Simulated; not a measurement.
# Cs2WCl6Na, a composed functional: a self-consistent calculation at fixed positions

Program: an electronic-structure code (development build), plane waves with its own PAW datasets. The cell is a known structure type with other elements put in, then strained and with its atoms displaced. It was generated, and needn't be a real material.

## Input

Lengths are in Å, energies in eV and positions fractional. Keys for the starting density, mixing and convergence are left out.

```yaml
crystal:
  lattice:
    - [0.035475, 5.222119, 5.459567]
    - [5.400517, 0.125047, 5.369994]
    - [5.54255, 5.27458, -0.016986]
  atoms:
    - { symbol: Cs, position: [0.249511, 0.254999, 0.254389] }
    - { symbol: Cs, position: [0.741563, 0.743832, 0.766222] }
    - { symbol: W, position: [0.008427, 0.996861, 0.998358] }
    - { symbol: Cl, position: [0.756338, 0.247661, 0.236196] }
    - { symbol: Cl, position: [0.25236, 0.758048, 0.239097] }
    - { symbol: Cl, position: [0.238061, 0.761739, 0.747973] }
    - { symbol: Cl, position: [0.761608, 0.232439, 0.767898] }
    - { symbol: Cl, position: [0.251925, 0.232803, 0.763537] }
    - { symbol: Cl, position: [0.754651, 0.752619, 0.245492] }
    - { symbol: Na, position: [0.493721, 0.507307, 0.50136] }
kpoints:
  mp_grid: { grid: [3, 3, 3], shift: [0.5, 0.0, 0.0] }
magnetization:
  spin_polarized: false
scf:
  occupations: { method: fermi_dirac, width: 0.1387 }
  lower_state_search: "off"
hamiltonian:
  pseudopotentials: { kind: paw }
  xc: { exchange: r2scan, correlation: pbesol }
basis:
  ecutwfc: 500
```

## Result

- Free energy: -29827.2347 eV per cell, -2982.7235 eV per atom (its zero depends on the PAW datasets)
- Energy extrapolated to zero smearing: -29826.9683 eV per cell
- Valence electrons: 83
- k-points at the start of the run: 14
- Spin: not polarised

Electrons near each atom are the smooth valence density's integral over a sphere (radii in Å: Cs 1.40, W 1.40, Cl 1.28, Na 1.40). The spheres may overlap, only waves up to 11 Å⁻¹ are summed, and the values aren't ionic charges.

| Atom | Electrons |
|---|---|
| Cs 1 | 6.68 |
| Cs 2 | 6.68 |
| W 3 | 11.91 |
| Cl 4 | 6.23 |
| Cl 5 | 6.26 |
| Cl 6 | 6.23 |
| Cl 7 | 6.26 |
| Cl 8 | 6.24 |
| Cl 9 | 6.23 |
| Na 10 | 8.25 |

Long-wave Fourier components of the smooth valence density, as its integral over the cell times exp(-iG·r), in electrons:

| h k l | d, Å | Re | Im |
|---|---|---|---|
| 0 0 1 | 6.257 | 6.31 | 0.11 |
| 1 1 1 | 6.236 | 4.81 | -0.15 |
| 1 0 0 | 6.175 | 4.35 | -0.92 |
| 0 1 0 | 6.040 | 5.27 | 0.66 |
| 0 1 1 | 5.451 | 18.1 | 0.71 |
| 1 1 0 | 5.422 | 18.1 | -1.41 |
| 1 0 1 | 5.183 | 18.1 | 1.17 |
| 1 0 -1 | 3.883 | 15.7 | 0.62 |
| 1 1 2 | 3.821 | 15.8 | -1.71 |
| 1 2 1 | 3.806 | 15.5 | -1.27 |
| 2 1 1 | 3.773 | 15.5 | 0.92 |
| 0 1 -1 | 3.720 | 15.5 | -1.48 |
| 1 -1 0 | 3.695 | 15.3 | -0.17 |
| 0 1 2 | 3.315 | 1.12 | 0.70 |

This state isn't known to be the ground state.
